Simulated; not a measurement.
# CdAlF5, a composed functional: a self-consistent calculation at fixed positions

Program: an electronic-structure code (development build), plane waves with its own PAW datasets. The cell is a known structure type with other elements put in, at an estimated volume. It was generated, and needn't be a real material.

## Input

Lengths are in Å, energies in eV and positions fractional. Keys for the starting density, mixing and convergence are left out.

```yaml
crystal:
  lattice:
    - [0.0, 0.0, 3.626137]
    - [3.719272, -3.133339, 1.813069]
    - [3.719272, 3.133339, -1.813069]
  atoms:
    - { symbol: Cd, position: [0.0, 0.0, 0.0] }
    - { symbol: Al, position: [0.0, 0.5, 0.5] }
    - { symbol: F, position: [0.0, 0.74, 0.74] }
    - { symbol: F, position: [0.0, 0.26, 0.26] }
    - { symbol: F, position: [0.5, 0.5, 0.5] }
    - { symbol: F, position: [0.71, 0.79, 0.21] }
    - { symbol: F, position: [0.29, 0.21, 0.79] }
kpoints:
  mp_grid: { grid: [6, 4, 4], shift: [0.5, 0.0, 0.0] }
magnetization:
  spin_polarized: false
scf:
  occupations: { method: fermi_dirac, width: 0.0524 }
  lower_state_search: "off"
hamiltonian:
  pseudopotentials: { kind: paw }
  xc: { exchange: r2scan, correlation: pbe }
basis:
  ecutwfc: 500
```

## Result

- Free energy: -12864.9525 eV per cell, -1837.8504 eV per atom (its zero depends on the PAW datasets)
- Energy extrapolated to zero smearing: -12864.9525 eV per cell
- Valence electrons: 58
- k-points at the start of the run: 30
- Spin: not polarised

Electrons near each atom are the smooth valence density's integral over a sphere (radii in Å: Cd 1.40, Al 1.40, F 0.96). The spheres may overlap, only waves up to 11 Å⁻¹ are summed, and the values aren't ionic charges.

| Atom | Electrons |
|---|---|
| Cd 1 | 19.05 |
| Al 2 | 4.65 |
| F 3 | 6.88 |
| F 4 | 6.88 |
| F 5 | 6.87 |
| F 6 | 6.83 |
| F 7 | 6.83 |

Long-wave Fourier components of the smooth valence density, as its integral over the cell times exp(-iG·r), in electrons:

| h k l | d, Å | Re | Im |
|---|---|---|---|
| 0 1 0 | 4.793 | 11.3 | 0.00 |
| 0 0 1 | 4.793 | 11.3 | 0.00 |
| 0 1 1 | 3.719 | 21.9 | 0.00 |
| 1 1 0 | 3.260 | 7.11 | 0.00 |
| 1 0 -1 | 3.260 | 7.11 | 0.00 |
| 1 0 0 | 3.139 | 17.1 | 0.00 |
| 1 1 -1 | 3.139 | 17.1 | 0.00 |
| 0 1 -1 | 3.133 | 21.3 | 0.00 |
| 1 1 1 | 2.399 | -5.19 | 0.00 |
| 1 2 0 | 2.399 | -5.19 | 0.00 |
| 1 -1 -1 | 2.399 | -5.19 | 0.00 |
| 1 0 -2 | 2.399 | -5.19 | 0.00 |
| 0 2 0 | 2.396 | -1.66 | 0.00 |
| 0 0 2 | 2.396 | -1.66 | 0.00 |

This state isn't known to be the ground state.
